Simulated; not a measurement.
# H7P4O16Cs4, a composed functional: a self-consistent calculation at fixed positions

Program: an electronic-structure code (development build), plane waves with its own PAW datasets. The cell is a crystal's, with a point defect. It was generated, and needn't be a real material.

## Input

Lengths are in Å, energies in eV and positions fractional. Keys for the starting density, mixing and convergence are left out.

```yaml
crystal:
  lattice:
    - [7.724354, 0.015866, 0.126337]
    - [-1.365754, 6.316455, 4.547263]
    - [-1.391328, -6.347091, 4.581058]
  atoms:
    - { symbol: H, position: [0.363792, 0.973002, 0.216209] }
    - { symbol: H, position: [0.346564, 0.463275, 0.715971] }
    - { symbol: H, position: [0.651996, 0.029462, 0.787163] }
    - { symbol: P, position: [0.234725, 0.150526, 0.389845] }
    - { symbol: P, position: [0.242193, 0.649392, 0.880642] }
    - { symbol: P, position: [0.756597, 0.374726, 0.102414] }
    - { symbol: P, position: [0.764374, 0.863102, 0.604264] }
    - { symbol: H, position: [0.013602, 0.497083, 0.995341] }
    - { symbol: H, position: [0.999924, 0.009283, 0.490562] }
    - { symbol: H, position: [0.987242, 0.242473, 0.256759] }
    - { symbol: H, position: [0.004698, 0.758491, 0.749844] }
    - { symbol: O, position: [0.316523, 0.800434, 0.034892] }
    - { symbol: O, position: [0.30243, 0.292948, 0.540793] }
    - { symbol: O, position: [0.669213, 0.686906, 0.440043] }
    - { symbol: O, position: [0.684981, 0.214333, 0.952745] }
    - { symbol: O, position: [0.389799, 0.07537, 0.314448] }
    - { symbol: O, position: [0.399915, 0.562689, 0.824012] }
    - { symbol: O, position: [0.607053, 0.42638, 0.182122] }
    - { symbol: O, position: [0.605281, 0.929973, 0.67075] }
    - { symbol: Cs, position: [0.27098, 0.641814, 0.386183] }
    - { symbol: Cs, position: [0.282602, 0.141336, 0.881113] }
    - { symbol: Cs, position: [0.733071, 0.850912, 0.093899] }
    - { symbol: Cs, position: [0.734445, 0.360798, 0.615495] }
    - { symbol: O, position: [0.12636, 0.169779, 0.234312] }
    - { symbol: O, position: [0.12696, 0.681296, 0.732388] }
    - { symbol: O, position: [0.874196, 0.525212, 0.06483] }
    - { symbol: O, position: [0.875438, 0.023727, 0.576314] }
    - { symbol: O, position: [0.14068, 0.983475, 0.442822] }
    - { symbol: O, position: [0.135824, 0.479669, 0.944497] }
    - { symbol: O, position: [0.872644, 0.31728, 0.261978] }
    - { symbol: O, position: [0.867095, 0.808191, 0.752088] }
kpoints:
  mp_grid: { grid: [3, 3, 3], shift: [0.5, 0.0, 0.0] }
magnetization:
  spin_polarized: false
scf:
  occupations: { method: gaussian, width: 0.0249 }
  lower_state_search: "off"
hamiltonian:
  pseudopotentials: { kind: paw }
  xc: { exchange: { slater: 0.24, pbe: 0.76 }, correlation: pbe }
basis:
  ecutwfc: 420
```

## Result

- Free energy: -34566.5241 eV per cell, -1115.0492 eV per atom (its zero depends on the PAW datasets)
- Energy extrapolated to zero smearing: -34566.5197 eV per cell
- Valence electrons: 159
- k-points at the start of the run: 14
- Spin: not polarised

Electrons near each atom are the smooth valence density's integral over a sphere (radii in Å: H 0.66, P 1.39, O 0.95, Cs 1.40). The spheres may overlap, only waves up to 11 Å⁻¹ are summed, and the values aren't ionic charges.

| Atom | Electrons |
|---|---|
| H 1 | 1.18 |
| H 2 | 1.08 |
| H 3 | 0.98 |
| P 4 | 11.19 |
| P 5 | 10.18 |
| P 6 | 10.51 |
| P 7 | 9.94 |
| H 8 | 0.87 |
| H 9 | 0.73 |
| H 10 | 0.81 |
| H 11 | 0.81 |
| O 12 | 6.02 |
| O 13 | 6.10 |
| O 14 | 5.72 |
| O 15 | 5.96 |
| O 16 | 6.11 |
| O 17 | 6.05 |
| O 18 | 5.81 |
| O 19 | 6.05 |
| Cs 20 | 6.69 |
| Cs 21 | 6.69 |
| Cs 22 | 6.69 |
| Cs 23 | 6.69 |
| O 24 | 6.03 |
| O 25 | 6.03 |
| O 26 | 5.94 |
| O 27 | 5.95 |
| O 28 | 5.88 |
| O 29 | 5.85 |
| O 30 | 5.86 |
| O 31 | 5.98 |

Long-wave Fourier components of the smooth valence density, as its integral over the cell times exp(-iG·r), in electrons:

| h k l | d, Å | Re | Im |
|---|---|---|---|
| 0 0 1 | 7.448 | 0.36 | 1.53 |
| 1 0 0 | 7.431 | 3.14 | -1.34 |
| 0 1 0 | 7.409 | -0.46 | -0.54 |
| 0 1 -1 | 6.332 | -1.06 | 0.44 |
| 1 0 -1 | 5.969 | 0.09 | 1.44 |
| 1 -1 0 | 5.939 | 0.42 | -1.35 |
| 1 1 -1 | 4.825 | 34.3 | 0.52 |
| 1 -1 1 | 4.814 | -34.4 | -1.21 |
| 1 0 1 | 4.756 | -1.83 | 0.97 |
| 1 1 0 | 4.751 | -0.33 | -1.62 |
| 0 1 1 | 4.586 | -34.3 | 0.89 |
| 1 -1 -1 | 4.490 | -12.9 | -0.76 |
| 0 1 -2 | 3.842 | -1.16 | 2.50 |
| 0 2 -1 | 3.827 | 1.14 | 1.85 |

This state isn't known to be the ground state.
